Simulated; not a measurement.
# NaScTe2P, PBE: a self-consistent calculation at fixed positions

Program: an electronic-structure code (development build), plane waves with its own PAW datasets. The cell is a crystal's, with a point defect. It was generated, and needn't be a real material.

## Input

Lengths are in Å, energies in eV and positions fractional. Keys for the starting density, mixing and convergence are left out.

```yaml
crystal:
  lattice:
    - [4.392883, -0.015591, 0.012494]
    - [-2.209944, 3.910046, -0.01515]
    - [-2.178712, 1.290255, 7.716674]
  atoms:
    - { symbol: Na, position: [0.045713, 0.030595, 0.980882] }
    - { symbol: Sc, position: [0.464921, 0.484272, 0.495637] }
    - { symbol: Te, position: [0.174876, 0.663483, 0.700439] }
    - { symbol: Te, position: [0.832179, 0.290085, 0.320741] }
    - { symbol: P, position: [0.075627, 0.85917, 0.344773] }
kpoints:
  mp_grid: { grid: [5, 5, 3], shift: [0.0, 0.5, 0.0] }
magnetization:
  spin_polarized: false
scf:
  occupations: { method: fermi_dirac }
  lower_state_search: "off"
hamiltonian:
  pseudopotentials: { kind: paw }
  xc: pbe
basis:
  ecutwfc: 420
```

## Result

- Free energy: -18338.6527 eV per cell, -3667.7305 eV per atom (its zero depends on the PAW datasets)
- Energy extrapolated to zero smearing: -18338.6106 eV per cell
- Valence electrons: 57
- k-points at the start of the run: 38
- Spin: not polarised

Electrons near each atom are the smooth valence density's integral over a sphere (radii in Å: Na 1.40, Sc 1.40, Te 1.40, P 1.39). The spheres may overlap, only waves up to 11 Å⁻¹ are summed, and the values aren't ionic charges.

| Atom | Electrons |
|---|---|
| Na 1 | 8.23 |
| Sc 2 | 9.72 |
| Te 3 | 14.22 |
| Te 4 | 14.45 |
| P 5 | 4.88 |

Long-wave Fourier components of the smooth valence density, as its integral over the cell times exp(-iG·r), in electrons:

| h k l | d, Å | Re | Im |
|---|---|---|---|
| 0 0 1 | 7.726 | -14.7 | -2.04 |
| 0 0 2 | 3.863 | -2.86 | 6.80 |
| 0 1 0 | 3.851 | -7.42 | -1.24 |
| 1 -1 -1 | 3.784 | 7.66 | -0.88 |
| 1 0 0 | 3.768 | 12.6 | -5.19 |
| 0 1 1 | 3.693 | -0.48 | -3.37 |
| 1 -1 0 | 3.653 | -6.56 | 1.42 |
| 1 0 -1 | 3.622 | -8.23 | 0.12 |
| 0 1 -1 | 3.244 | 30.8 | 2.81 |
| 1 0 1 | 3.191 | 24.0 | -1.64 |
| 1 -1 -2 | 3.190 | 26.7 | -1.95 |
| 0 1 2 | 2.978 | 15.7 | 0.01 |
| 1 -1 1 | 2.967 | 6.97 | -2.21 |
| 1 0 -2 | 2.942 | 2.93 | -4.89 |

This state isn't known to be the ground state.
